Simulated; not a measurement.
# PS4Ge3, RPBE with spin-orbit coupling: a self-consistent calculation at fixed positions

Program: an electronic-structure code (development build), plane waves with its own PAW datasets. The cell is a known structure type with other elements put in, at an estimated volume. It was generated, and needn't be a real material.

## Input

Lengths are in Å, energies in eV and positions fractional. Keys for the starting density, mixing and convergence are left out.

```yaml
crystal:
  lattice:
    - [0.0, 5.408418, 0.0]
    - [5.408418, 0.0, 0.0]
    - [2.704209, 2.704209, -5.408418]
  atoms:
    - { symbol: P, position: [0.0, 0.0, 0.0] }
    - { symbol: S, position: [0.375, 0.375, 0.75] }
    - { symbol: S, position: [0.625, 0.125, 0.25] }
    - { symbol: S, position: [0.875, 0.875, 0.75] }
    - { symbol: S, position: [0.125, 0.625, 0.25] }
    - { symbol: Ge, position: [0.75, 0.25, 0.5] }
    - { symbol: Ge, position: [0.25, 0.75, 0.5] }
    - { symbol: Ge, position: [0.5, 0.5, 0.0] }
kpoints:
  mp_grid: { grid: [4, 4, 4], shift: [0.0, 0.0, 0.5] }
magnetization:
  noncollinear: true
  spin_orbit: true
scf:
  occupations: { method: fermi_dirac }
hamiltonian:
  pseudopotentials: { kind: paw_fr }
  xc: rpbe
basis:
  ecutwfc: 420
```

## Result

- Free energy: -17278.1935 eV per cell, -2159.7742 eV per atom (its zero depends on the PAW datasets)
- Energy extrapolated to zero smearing: -17278.1371 eV per cell
- Valence electrons: 71
- k-points at the start of the run: 11
- Spin: spinor wavefunctions, with every site's spin moment under 0.01 μB

Electrons near each atom are the smooth valence density's integral over a sphere (radii in Å: P 1.39, S 1.32, Ge 1.40). The spheres may overlap, only waves up to 11 Å⁻¹ are summed, and the values aren't ionic charges.

| Atom | Electrons |
|---|---|
| P 1 | 4.49 |
| S 2 | 5.51 |
| S 3 | 5.51 |
| S 4 | 5.51 |
| S 5 | 5.51 |
| Ge 6 | 13.10 |
| Ge 7 | 13.10 |
| Ge 8 | 13.10 |

Long-wave Fourier components of the smooth valence density, as its integral over the cell times exp(-iG·r), in electrons:

| h k l | d, Å | Re | Im |
|---|---|---|---|
| 0 0 1 | 5.408 | -8.55 | 0.00 |
| 0 1 0 | 4.837 | -8.47 | 0.00 |
| 0 1 1 | 4.837 | -8.47 | 0.00 |
| 1 0 0 | 4.837 | -8.47 | 0.00 |
| 1 0 1 | 4.837 | -8.47 | 0.00 |
| 1 1 1 | 3.824 | -8.23 | 0.00 |
| 1 -1 0 | 3.824 | -8.23 | 0.00 |
| 1 1 0 | 3.123 | 31.3 | 11.1 |
| 1 1 2 | 3.123 | 31.3 | -11.1 |
| 1 -1 1 | 3.123 | 31.3 | 11.1 |
| 1 -1 -1 | 3.123 | 31.3 | -11.1 |
| 0 1 2 | 3.000 | -7.92 | 0.00 |
| 0 1 -1 | 3.000 | -7.92 | 0.00 |
| 1 0 2 | 3.000 | -7.92 | 0.00 |

This state isn't known to be the ground state.
